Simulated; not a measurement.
# Ir4Lu4Ge4, a composed functional +U: a self-consistent calculation at fixed positions

Program: an electronic-structure code (development build), plane waves with its own PAW datasets. The cell is strained, with displaced atoms. It was generated, and needn't be a real material.

## Input

Lengths are in Å, energies in eV and positions fractional. Keys for the starting density, mixing and convergence are left out.

```yaml
crystal:
  lattice:
    - [6.713395, -0.023167, 0.206889]
    - [-0.014569, 4.134794, 0.052103]
    - [0.233613, 0.093553, 7.577352]
  atoms:
    - { symbol: Ir, position: [0.35318, 0.264587, 0.439515] }
    - { symbol: Ir, position: [0.155251, 0.746455, 0.937514] }
    - { symbol: Ir, position: [0.845647, 0.220205, 0.062381] }
    - { symbol: Ir, position: [0.672486, 0.75762, 0.558714] }
    - { symbol: Lu, position: [0.986133, 0.264789, 0.707396] }
    - { symbol: Lu, position: [0.505941, 0.776997, 0.174632] }
    - { symbol: Lu, position: [0.495816, 0.25449, 0.80139] }
    - { symbol: Lu, position: [0.005771, 0.735347, 0.301057] }
    - { symbol: Ge, position: [0.216947, 0.236139, 0.125256] }
    - { symbol: Ge, position: [0.294852, 0.736652, 0.602691] }
    - { symbol: Ge, position: [0.721149, 0.24066, 0.387411] }
    - { symbol: Ge, position: [0.804105, 0.749856, 0.87982] }
kpoints:
  mp_grid: { grid: [3, 4, 3], shift: [0.0, 0.0, 0.0] }
magnetization:
  spin_polarized: false
scf:
  occupations: { method: fermi_dirac, width: 0.0921 }
  lower_state_search: "off"
hamiltonian:
  pseudopotentials: { kind: paw }
  xc: { exchange: r2scan, correlation: pbe }
  hubbard:
    projectors: all-electron-ortho-atomic
    sites: [{ species: Lu, l: f, u_eff: 1.13 }]
basis:
  ecutwfc: 500
```

## Result

- Free energy: -123973.0240 eV per cell, -10331.0853 eV per atom (its zero depends on the PAW datasets)
- Energy extrapolated to zero smearing: -123972.9912 eV per cell
- Valence electrons: 224
- k-points at the start of the run: 19
- Spin: not polarised

Electrons near each atom are the smooth valence density's integral over a sphere (radii in Å: Ir 1.40, Lu 1.40, Ge 1.40). The spheres may overlap, only waves up to 11 Å⁻¹ are summed, and the values aren't ionic charges.

| Atom | Electrons |
|---|---|
| Ir 1 | 16.23 |
| Ir 2 | 16.21 |
| Ir 3 | 16.24 |
| Ir 4 | 16.22 |
| Lu 5 | 23.07 |
| Lu 6 | 22.94 |
| Lu 7 | 22.93 |
| Lu 8 | 23.03 |
| Ge 9 | 13.42 |
| Ge 10 | 13.48 |
| Ge 11 | 13.54 |
| Ge 12 | 13.59 |

Eigenvalues of the Hubbard occupation matrices (for one spin):

- Lu 5 4f: 1.00 1.00 1.00 1.00 1.00 1.00 1.00
- Lu 6 4f: 1.00 1.00 1.00 1.00 1.00 1.00 1.00
- Lu 7 4f: 1.00 1.00 1.00 1.00 1.00 1.00 1.00
- Lu 8 4f: 1.00 1.00 1.00 1.00 1.00 1.00 1.00

Long-wave Fourier components of the smooth valence density, as its integral over the cell times exp(-iG·r), in electrons:

| h k l | d, Å | Re | Im |
|---|---|---|---|
| 0 0 1 | 7.565 | 2.67 | 0.63 |
| 1 0 0 | 6.704 | 1.82 | 2.52 |
| 1 0 1 | 5.178 | 6.17 | -0.94 |
| 1 0 -1 | 4.870 | 10.8 | -1.25 |
| 0 1 0 | 4.134 | 1.35 | 0.00 |
| 0 0 2 | 3.782 | -18.8 | -1.89 |
| 0 1 1 | 3.667 | 30.6 | -3.88 |
| 0 1 -1 | 3.590 | -19.5 | 6.85 |
| 1 -1 0 | 3.531 | -5.21 | 1.66 |
| 1 1 0 | 3.506 | -3.44 | 6.21 |
| 1 0 2 | 3.385 | -17.4 | 6.04 |
| 2 0 0 | 3.352 | 19.4 | 7.22 |
| 1 1 1 | 3.248 | 3.70 | -0.72 |
| 1 -1 1 | 3.213 | -2.32 | 3.39 |

This state isn't known to be the ground state.
